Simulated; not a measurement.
# Pb2S2, r2SCAN: a self-consistent calculation at fixed positions

Program: an electronic-structure code (development build), plane waves with its own PAW datasets. The cell is strained, with displaced atoms. It was generated, and needn't be a real material.

## Input

Lengths are in Å, energies in eV and positions fractional. Keys for the starting density, mixing and convergence are left out.

```yaml
crystal:
  lattice:
    - [-3.230994, 6.046999, 3.091477]
    - [2.999505, -0.102241, 3.06447]
    - [3.023314, 2.982685, -0.12605]
  atoms:
    - { symbol: Pb, position: [0.982366, 0.012105, 0.008363] }
    - { symbol: Pb, position: [0.502133, 0.472263, 0.014352] }
    - { symbol: S, position: [0.263013, 0.742835, 0.518619] }
    - { symbol: S, position: [0.746253, 0.250079, 0.499989] }
kpoints:
  mp_grid: { grid: [3, 5, 5], shift: [0.0, 0.0, 0.0] }
magnetization:
  spin_polarized: false
scf:
  occupations: { method: fermi_dirac, width: 0.0755 }
  lower_state_search: "off"
hamiltonian:
  pseudopotentials: { kind: paw }
  xc: r2scan
basis:
  ecutwfc: 500
```

## Result

- Free energy: -25655.7561 eV per cell, -6413.9390 eV per atom (its zero depends on the PAW datasets)
- Energy extrapolated to zero smearing: -25655.7561 eV per cell
- Valence electrons: 40
- k-points at the start of the run: 38
- Spin: not polarised

Electrons near each atom are the smooth valence density's integral over a sphere (radii in Å: Pb 1.40, S 1.32). The spheres may overlap, only waves up to 11 Å⁻¹ are summed, and the values aren't ionic charges.

| Atom | Electrons |
|---|---|
| Pb 1 | 11.77 |
| Pb 2 | 11.79 |
| S 3 | 5.18 |
| S 4 | 5.23 |

Long-wave Fourier components of the smooth valence density, as its integral over the cell times exp(-iG·r), in electrons:

| h k l | d, Å | Re | Im |
|---|---|---|---|
| 1 0 0 | 7.193 | -0.65 | 1.48 |
| 0 1 0 | 3.759 | -0.07 | -2.23 |
| 1 0 1 | 3.685 | 0.82 | 1.35 |
| 0 1 1 | 3.613 | -0.30 | -1.82 |
| 0 0 1 | 3.610 | 10.5 | -0.84 |
| 2 0 0 | 3.596 | 10.4 | 2.08 |
| 1 -1 0 | 3.578 | 10.2 | 0.34 |
| 1 1 1 | 3.420 | 10.4 | 0.86 |
| 1 1 0 | 3.130 | 21.1 | 1.46 |
| 1 -1 -1 | 3.066 | 20.5 | 1.08 |
| 2 0 1 | 3.026 | 20.1 | -0.26 |
| 1 0 -1 | 2.905 | -0.12 | 0.62 |
| 2 -1 0 | 2.838 | 0.43 | 3.42 |
| 2 1 1 | 2.742 | 0.58 | 0.18 |

This state isn't known to be the ground state.
